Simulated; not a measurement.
# CeC2, r2SCAN +U: a self-consistent calculation at fixed positions

Program: an electronic-structure code (development build), plane waves with its own PAW datasets. The cell is a slab in vacuum. It was generated, and needn't be a real material.

## Input

Lengths are in Å, energies in eV and positions fractional. Keys for the starting density, mixing and convergence are left out.

```yaml
crystal:
  lattice:
    - [4.202936, 0.0, 0.0]
    - [1.74135, 3.404885, 0.0]
    - [0.0, 0.0, 15.241121]
  atoms:
    - { symbol: Ce, position: [0.645876, 0.743481, 0.169779] }
    - { symbol: C, position: [0.528218, 0.383616, 0.030499] }
    - { symbol: C, position: [0.192124, 0.490259, 0.093632] }
kpoints:
  mp_grid: { grid: [5, 5, 1], shift: [0.5, 0.0, 0.0] }
magnetization:
  spin_polarized: true
scf:
  occupations: { method: cold, width: 0.0432 }
hamiltonian:
  pseudopotentials: { kind: paw }
  xc: r2scan
  hubbard:
    projectors: all-electron-ortho-atomic
    sites: [{ species: Ce, l: f, u_eff: 6.6 }]
basis:
  ecutwfc: 500
```

## Result

- Free energy: -7087.4488 eV per cell, -2362.4829 eV per atom (its zero depends on the PAW datasets)
- Energy extrapolated to zero smearing: -7087.4488 eV per cell
- Valence electrons: 20
- k-points at the start of the run: 13
- Spin: collinear
- Total spin moment of the cell: about 2.0 μB

Electrons near each atom are the smooth valence density's integral over a sphere (radii in Å: Ce 1.40, C 1.06). The spheres may overlap, only waves up to 11 Å⁻¹ are summed, and the values aren't ionic charges. The spin moments are the program's own, from other spheres that don't overlap.

| Atom | Electrons | Spin moment, μB |
|---|---|---|
| Ce 1 | 9.30 | 1.03 |
| C 2 | 3.37 | 0.18 |
| C 3 | 3.67 | -0.09 |

Eigenvalues of the Hubbard occupation matrices (spin up; spin down):

- Ce 1 4f: 0.00 0.00 0.00 0.01 0.01 0.01 0.99; 0.00 0.00 0.00 0.00 0.00 0.00 0.01

Long-wave Fourier components of the smooth valence density, as its integral over the cell times exp(-iG·r), in electrons:

| h k l | d, Å | Re | Im |
|---|---|---|---|
| 0 0 1 | 15.241 | 12.7 | -12.8 |
| 0 0 2 | 7.621 | -0.36 | -13.2 |
| 0 0 3 | 5.080 | -6.07 | -4.65 |
| 0 0 4 | 3.810 | -2.88 | 1.84 |
| 1 0 0 | 3.742 | -5.31 | 2.64 |
| 1 0 1 | 3.634 | -0.80 | 3.74 |
| 1 0 -1 | 3.634 | -6.07 | -2.44 |
| 1 1 0 | 3.406 | -3.16 | 0.23 |
| 0 1 0 | 3.405 | -4.87 | 3.60 |
| 1 0 2 | 3.359 | 1.42 | 0.22 |
| 1 0 -2 | 3.359 | -1.60 | -5.44 |
| 1 1 1 | 3.324 | -2.12 | 5.34 |
| 1 1 -1 | 3.324 | 0.56 | -2.29 |
| 0 1 1 | 3.323 | 0.15 | 2.87 |

This state isn't known to be the ground state. An open f shell has many self-consistent states, and a run often ends in a higher one.
